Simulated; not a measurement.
# Pb3Ho, HSE06: a self-consistent calculation at fixed positions

Program: an electronic-structure code (development build), plane waves with its own PAW datasets. The cell matches entry 1538903 of the Crystallography Open Database, at 1.015 times its volume per atom.

## Input

Lengths are in Å, energies in eV and positions fractional. Keys for the starting density, mixing and convergence are left out.

```yaml
crystal:
  lattice:
    - [4.824506, 0.0, 0.0]
    - [0.0, 4.824506, 0.0]
    - [0.0, 0.0, 4.824506]
  atoms:
    - { symbol: Pb, position: [0.0, 0.5, 0.5], spin: 0.0 }
    - { symbol: Pb, position: [0.5, 0.0, 0.5], spin: 0.0 }
    - { symbol: Pb, position: [0.5, 0.5, 0.0], spin: 0.0 }
    - { symbol: Ho, position: [0.0, 0.0, 0.0], spin: 4.0 }
kpoints:
  mp_grid: { grid: [2, 2, 2], shift: [0, 0, 0] }
magnetization:
  spin_polarized: true
scf:
  occupations: { method: gaussian, width: 0.0105 }
hamiltonian:
  pseudopotentials: { kind: paw }
  xc: hse06
basis:
  ecutwfc: 420
```

## Result

The hybrid ran on the mesh above. Its free energy and density were then corrected to a 4×4×4 mesh, by adding the change that a PBE run showed between the two meshes.

- Free energy: -47051.1402 eV per cell, -11762.7851 eV per atom (its zero depends on the PAW datasets)
- Valence electrons: 63
- Spin: collinear
- Total spin moment of the cell: about 3.2 μB

Electrons near each atom are the smooth valence density's integral over a sphere (radii in Å: Pb 1.40, Ho 1.40). The spheres may overlap, only waves up to 11 Å⁻¹ are summed, and the values aren't ionic charges. The spin moments are the program's own, from other spheres that don't overlap.

| Atom | Electrons | Spin moment, μB |
|---|---|---|
| Pb 1 | 12.07 | -0.21 |
| Pb 2 | 12.06 | -0.21 |
| Pb 3 | 12.07 | -0.26 |
| Ho 4 | 18.63 | 3.94 |

Long-wave Fourier components of the smooth valence density, as its integral over the cell times exp(-iG·r), in electrons:

| h k l | d, Å | Re | Im |
|---|---|---|---|
| 0 0 1 | 4.824 | 6.37 | 0.00 |
| 0 1 0 | 4.824 | 6.33 | 0.00 |
| 1 0 0 | 4.824 | 6.33 | 0.00 |
| 0 1 1 | 3.411 | 5.93 | 0.00 |
| 0 1 -1 | 3.411 | 5.88 | 0.00 |
| 1 0 1 | 3.411 | 5.90 | 0.00 |
| 1 0 -1 | 3.411 | 5.87 | 0.00 |
| 1 1 0 | 3.411 | 5.89 | 0.00 |
| 1 -1 0 | 3.411 | 5.87 | 0.00 |
| 1 1 1 | 2.785 | 33.3 | 0.00 |
| 1 1 -1 | 2.785 | 33.3 | 0.00 |
| 1 -1 1 | 2.785 | 33.3 | 0.00 |
| 1 -1 -1 | 2.785 | 33.3 | 0.00 |
| 0 0 2 | 2.412 | 28.5 | 0.00 |

This state isn't known to be the ground state. A hybrid can settle in a wrong state on a partly filled d or f shell, so these values are doubtful.
